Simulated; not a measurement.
# F6Sr2K2, PBEsol: a self-consistent calculation at fixed positions

Program: an electronic-structure code (development build), plane waves with its own PAW datasets. The cell is a known structure type with other elements put in, then strained and with its atoms displaced. It was generated, and needn't be a real material.

## Input

Lengths are in Å, energies in eV and positions fractional. Keys for the starting density, mixing and convergence are left out.

```yaml
crystal:
  lattice:
    - [-0.378923, 6.261537, 0.085017]
    - [3.00775, 3.209773, 4.905679]
    - [2.980334, 3.082805, -4.802035]
  atoms:
    - { symbol: F, position: [0.972191, 0.249317, 0.240319] }
    - { symbol: F, position: [0.041019, 0.751613, 0.770245] }
    - { symbol: F, position: [0.518228, 0.217231, 0.762957] }
    - { symbol: F, position: [0.495043, 0.772937, 0.224646] }
    - { symbol: F, position: [0.461588, 0.255431, 0.247113] }
    - { symbol: F, position: [0.574577, 0.711665, 0.71706] }
    - { symbol: Sr, position: [0.472571, 0.525793, 0.509258] }
    - { symbol: K, position: [0.007686, 0.248521, 0.743419] }
    - { symbol: K, position: [0.994128, 0.781045, 0.243213] }
    - { symbol: Sr, position: [0.509569, 0.992782, 0.991737] }
kpoints:
  mp_grid: { grid: [4, 4, 4], shift: [0.0, 0.5, 0.5] }
magnetization:
  spin_polarized: false
scf:
  occupations: { method: fermi_dirac, width: 0.0236 }
  lower_state_search: "off"
hamiltonian:
  pseudopotentials: { kind: paw }
  xc: pbesol
basis:
  ecutwfc: 420
```

## Result

- Free energy: -14834.0602 eV per cell, -1483.4060 eV per atom (its zero depends on the PAW datasets)
- Energy extrapolated to zero smearing: -14834.0602 eV per cell
- Valence electrons: 80
- k-points at the start of the run: 32
- Spin: not polarised

Electrons near each atom are the smooth valence density's integral over a sphere (radii in Å: F 0.96, Sr 1.40, K 1.40). The spheres may overlap, only waves up to 11 Å⁻¹ are summed, and the values aren't ionic charges.

| Atom | Electrons |
|---|---|
| F 1 | 6.69 |
| F 2 | 6.76 |
| F 3 | 6.69 |
| F 4 | 6.70 |
| F 5 | 6.75 |
| F 6 | 6.75 |
| Sr 7 | 8.41 |
| K 8 | 7.78 |
| K 9 | 7.78 |
| Sr 10 | 8.51 |

Long-wave Fourier components of the smooth valence density, as its integral over the cell times exp(-iG·r), in electrons:

| h k l | d, Å | Re | Im |
|---|---|---|---|
| 0 1 0 | 5.336 | 2.16 | 1.20 |
| 1 1 0 | 5.327 | -0.48 | -0.02 |
| 0 0 1 | 5.300 | 1.66 | 0.63 |
| 1 0 1 | 5.199 | -1.42 | 0.55 |
| 0 1 -1 | 4.853 | 14.3 | 1.44 |
| 1 0 0 | 4.591 | -12.7 | 0.61 |
| 1 1 1 | 4.342 | -12.6 | 1.20 |
| 1 1 -1 | 3.359 | -9.56 | 2.23 |
| 1 -1 1 | 3.311 | -9.76 | -2.59 |
| 1 2 0 | 3.274 | -9.44 | 4.50 |
| 1 0 2 | 3.198 | -9.07 | 1.44 |
| 0 1 1 | 3.179 | 9.62 | -2.30 |
| 2 1 1 | 3.131 | 11.9 | 0.99 |
| 1 2 -1 | 2.906 | 2.27 | -0.03 |

This state isn't known to be the ground state.
